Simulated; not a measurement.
# C2H4Cl2F2, r2SCAN: a self-consistent calculation at fixed positions

Program: an electronic-structure code (development build), plane waves with its own PAW datasets. The cell is strained, with displaced atoms. It was generated, and needn't be a real material.

## Input

Lengths are in Å, energies in eV and positions fractional. Keys for the starting density, mixing and convergence are left out.

```yaml
crystal:
  lattice:
    - [6.546429, 0.046679, 0.026543]
    - [0.028608, 4.079906, -0.024456]
    - [-1.498554, -0.03894, 4.768379]
  atoms:
    - { symbol: C, position: [0.191478, 0.8594, 0.349467] }
    - { symbol: C, position: [0.812917, 0.3613, 0.653647] }
    - { symbol: H, position: [0.152449, 0.621891, 0.280837] }
    - { symbol: H, position: [0.846573, 0.113068, 0.704615] }
    - { symbol: H, position: [0.246718, 0.913927, 0.564999] }
    - { symbol: H, position: [0.736948, 0.386829, 0.434062] }
    - { symbol: Cl, position: [0.372186, 0.003313, 0.175982] }
    - { symbol: Cl, position: [0.62317, 0.493056, 0.823581] }
    - { symbol: F, position: [0.018822, 0.040737, 0.254281] }
    - { symbol: F, position: [0.990208, 0.537129, 0.749579] }
kpoints:
  mp_grid: { grid: [3, 5, 4], shift: [0.5, 0.0, 0.5] }
magnetization:
  spin_polarized: false
scf:
  occupations: { method: cold, width: 0.1632 }
  lower_state_search: "off"
hamiltonian:
  pseudopotentials: { kind: paw }
  xc: r2scan
basis:
  ecutwfc: 500
```

## Result

- Free energy: -4354.2061 eV per cell, -435.4206 eV per atom (its zero depends on the PAW datasets)
- Energy extrapolated to zero smearing: -4354.2061 eV per cell
- Valence electrons: 40
- k-points at the start of the run: 30
- Spin: not polarised

Electrons near each atom are the smooth valence density's integral over a sphere (radii in Å: C 1.06, H 0.66, Cl 1.28, F 0.96). The spheres may overlap, only waves up to 11 Å⁻¹ are summed, and the values aren't ionic charges.

| Atom | Electrons |
|---|---|
| C 1 | 5.09 |
| C 2 | 4.96 |
| H 3 | 0.97 |
| H 4 | 0.94 |
| H 5 | 0.94 |
| H 6 | 0.91 |
| Cl 7 | 6.38 |
| Cl 8 | 6.37 |
| F 9 | 6.93 |
| F 10 | 6.89 |

Long-wave Fourier components of the smooth valence density, as its integral over the cell times exp(-iG·r), in electrons:

| h k l | d, Å | Re | Im |
|---|---|---|---|
| 1 0 0 | 6.253 | 8.19 | -0.52 |
| 0 0 1 | 4.774 | -0.89 | 0.01 |
| 1 0 -1 | 4.489 | 7.92 | -0.04 |
| 0 1 0 | 4.079 | 0.07 | -0.49 |
| 1 1 0 | 3.432 | 5.09 | -9.85 |
| 1 -1 0 | 3.401 | -4.96 | -9.90 |
| 1 0 1 | 3.347 | -14.1 | 0.00 |
| 2 0 0 | 3.127 | 5.58 | -0.67 |
| 0 1 -1 | 3.120 | -1.10 | 18.2 |
| 0 1 1 | 3.083 | 0.63 | -18.0 |
| 2 0 -1 | 3.064 | 2.10 | -0.28 |
| 1 1 -1 | 3.047 | -1.46 | 6.33 |
| 1 -1 -1 | 2.992 | 1.77 | 6.51 |
| 1 -1 1 | 2.591 | 3.11 | -6.31 |

This state isn't known to be the ground state.
